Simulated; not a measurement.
# NaClC3H9, PBE: a self-consistent calculation at fixed positions

Program: an electronic-structure code (development build), plane waves with its own PAW datasets. The system is an isolated atom, molecule or cluster in a periodic box.

## Input

Lengths are in Å, energies in eV and positions fractional. Keys for the starting density, mixing and convergence are left out.

```yaml
crystal:
  lattice:
    - [15.262772, 0.0, 0.0]
    - [0.0, 15.763292, 0.0]
    - [0.0, 0.0, 15.557782]
  atoms:
    - { symbol: Na, position: [0.499619555, 0.496167322, 0.481874947] }
    - { symbol: Cl, position: [0.652201846, 0.53276815, 0.431457499] }
    - { symbol: C, position: [0.414910845, 0.611629791, 0.477579822] }
    - { symbol: H, position: [0.412517072, 0.633210252, 0.408917855] }
    - { symbol: H, position: [0.347798154, 0.591850662, 0.502585841] }
    - { symbol: H, position: [0.436934529, 0.663245233, 0.52296485] }
    - { symbol: C, position: [0.517375718, 0.444956286, 0.615856577] }
    - { symbol: H, position: [0.55826111, 0.390643652, 0.616274759] }
    - { symbol: H, position: [0.544671611, 0.493649212, 0.658796885] }
    - { symbol: H, position: [0.449462528, 0.423842327, 0.634177334] }
    - { symbol: C, position: [0.444246093, 0.399485129, 0.389941843] }
    - { symbol: H, position: [0.492474545, 0.380327417, 0.341203115] }
    - { symbol: H, position: [0.434981578, 0.336754767, 0.422804965] }
    - { symbol: H, position: [0.37947411, 0.420596222, 0.365977921] }
kpoints:
  mp_grid: { grid: [1, 1, 1], shift: [0.0, 0.0, 0.0] }
magnetization:
  spin_polarized: false
scf:
  occupations: { method: fermi_dirac }
  lower_state_search: "off"
hamiltonian:
  pseudopotentials: { kind: paw }
  xc: pbe
basis:
  ecutwfc: 420
```

## Result

- Free energy: -3457.6863 eV per cell, -246.9776 eV per atom (its zero depends on the PAW datasets)
- Energy extrapolated to zero smearing: -3457.5244 eV per cell
- Valence electrons: 37
- k-points at the start of the run: 1
- Spin: not polarised

Electrons near each atom are the smooth valence density's integral over a sphere (radii in Å: Na 1.40, Cl 1.28, C 1.06, H 0.66). The spheres may overlap, only waves up to 11 Å⁻¹ are summed, and the values aren't ionic charges.

| Atom | Electrons |
|---|---|
| Na 1 | 8.61 |
| Cl 2 | 6.06 |
| C 3 | 4.11 |
| H 4 | 0.82 |
| H 5 | 0.81 |
| H 6 | 0.82 |
| C 7 | 4.21 |
| H 8 | 0.90 |
| H 9 | 0.85 |
| H 10 | 0.82 |
| C 11 | 4.17 |
| H 12 | 0.85 |
| H 13 | 0.83 |
| H 14 | 0.84 |

Long-wave Fourier components of the smooth valence density, as its integral over the cell times exp(-iG·r), in electrons:

| h k l | d, Å | Re | Im |
|---|---|---|---|
| 0 1 0 | 15.763 | -32.1 | -0.83 |
| 0 0 1 | 15.558 | -31.6 | -4.62 |
| 1 0 0 | 15.263 | -31.3 | 0.48 |
| 0 1 1 | 11.073 | 27.6 | 3.00 |
| 0 1 -1 | 11.073 | 27.5 | -4.21 |
| 1 1 0 | 10.965 | 27.1 | 0.09 |
| 1 -1 0 | 10.965 | 27.2 | -3.45 |
| 1 0 1 | 10.895 | 26.5 | 2.51 |
| 1 0 -1 | 10.895 | 26.8 | -3.24 |
| 1 1 1 | 8.963 | -23.7 | 0.22 |
| 1 1 -1 | 8.963 | -23.3 | 1.93 |
| 1 -1 1 | 8.963 | -23.2 | -1.44 |
| 1 -1 -1 | 8.963 | -22.5 | 5.03 |
| 0 2 0 | 7.882 | 20.7 | 1.68 |

This state isn't known to be the ground state.
